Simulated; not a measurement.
# F5Be2RbSnHfAu, PBE: a self-consistent calculation at fixed positions

Program: an electronic-structure code (development build), plane waves with its own PAW datasets. The cell is a stack of two films. It was generated, and needn't be a real material.

## Input

Lengths are in Å, energies in eV and positions fractional. Keys for the starting density, mixing and convergence are left out.

```yaml
crystal:
  lattice:
    - [4.633864, -0.049212, -0.048163]
    - [2.320332, -3.963416, 0.004041]
    - [-0.109955, -0.072988, 10.555204]
  atoms:
    - { symbol: F, position: [0.907366, 0.036992, 0.533] }
    - { symbol: F, position: [0.508399, 0.298766, 0.087688] }
    - { symbol: Be, position: [0.201339, 0.398734, 0.15349] }
    - { symbol: F, position: [0.268949, 0.386634, 0.293522] }
    - { symbol: F, position: [0.938739, 0.771475, 0.120914] }
    - { symbol: Be, position: [0.827138, 0.096306, 0.072309] }
    - { symbol: F, position: [0.069076, 0.185398, 0.1232] }
    - { symbol: Rb, position: [0.575992, 0.72266, 0.398377] }
    - { symbol: Sn, position: [0.909514, 0.288346, 0.899488] }
    - { symbol: Hf, position: [0.224978, 0.654272, 0.728086] }
    - { symbol: Au, position: [0.547458, 0.978518, 0.810307] }
kpoints:
  mp_grid: { grid: [5, 5, 2], shift: [0.0, 0.0, 0.0] }
magnetization:
  spin_polarized: false
scf:
  occupations: { method: fermi_dirac }
  lower_state_search: "off"
hamiltonian:
  pseudopotentials: { kind: paw }
  xc: pbe
basis:
  ecutwfc: 420
```

## Result

- Free energy: -42395.6209 eV per cell, -3854.1474 eV per atom (its zero depends on the PAW datasets)
- Energy extrapolated to zero smearing: -42395.5868 eV per cell
- Valence electrons: 107
- k-points at the start of the run: 26
- Spin: not polarised

Electrons near each atom are the smooth valence density's integral over a sphere (radii in Å: F 0.96, Be 1.31, Rb 1.40, Sn 1.40, Hf 1.40, Au 1.40). The spheres may overlap, only waves up to 11 Å⁻¹ are summed, and the values aren't ionic charges.

| Atom | Electrons |
|---|---|
| F 1 | 6.62 |
| F 2 | 6.98 |
| Be 3 | 7.51 |
| F 4 | 6.79 |
| F 5 | 6.90 |
| Be 6 | 8.28 |
| F 7 | 6.92 |
| Rb 8 | 7.45 |
| Sn 9 | 12.50 |
| Hf 10 | 23.73 |
| Au 11 | 18.02 |

Long-wave Fourier components of the smooth valence density, as its integral over the cell times exp(-iG·r), in electrons:

| h k l | d, Å | Re | Im |
|---|---|---|---|
| 0 0 1 | 10.553 | 17.1 | 24.0 |
| 0 0 2 | 5.276 | -23.6 | 2.49 |
| 1 1 0 | 4.014 | 4.99 | 15.1 |
| 1 0 0 | 3.973 | 3.24 | -10.3 |
| 0 1 0 | 3.938 | 2.40 | 2.30 |
| 1 1 -1 | 3.765 | -1.61 | -11.3 |
| 1 0 -1 | 3.749 | -3.25 | 9.75 |
| 1 1 1 | 3.738 | -12.1 | 6.49 |
| 0 1 1 | 3.707 | -14.1 | -10.2 |
| 1 0 1 | 3.688 | 10.3 | 0.23 |
| 0 1 -1 | 3.672 | 17.5 | -21.2 |
| 0 0 3 | 3.518 | -14.9 | -27.1 |
| 1 0 -2 | 3.213 | 19.4 | 38.9 |
| 1 1 -2 | 3.211 | -11.5 | -2.34 |

This state isn't known to be the ground state.
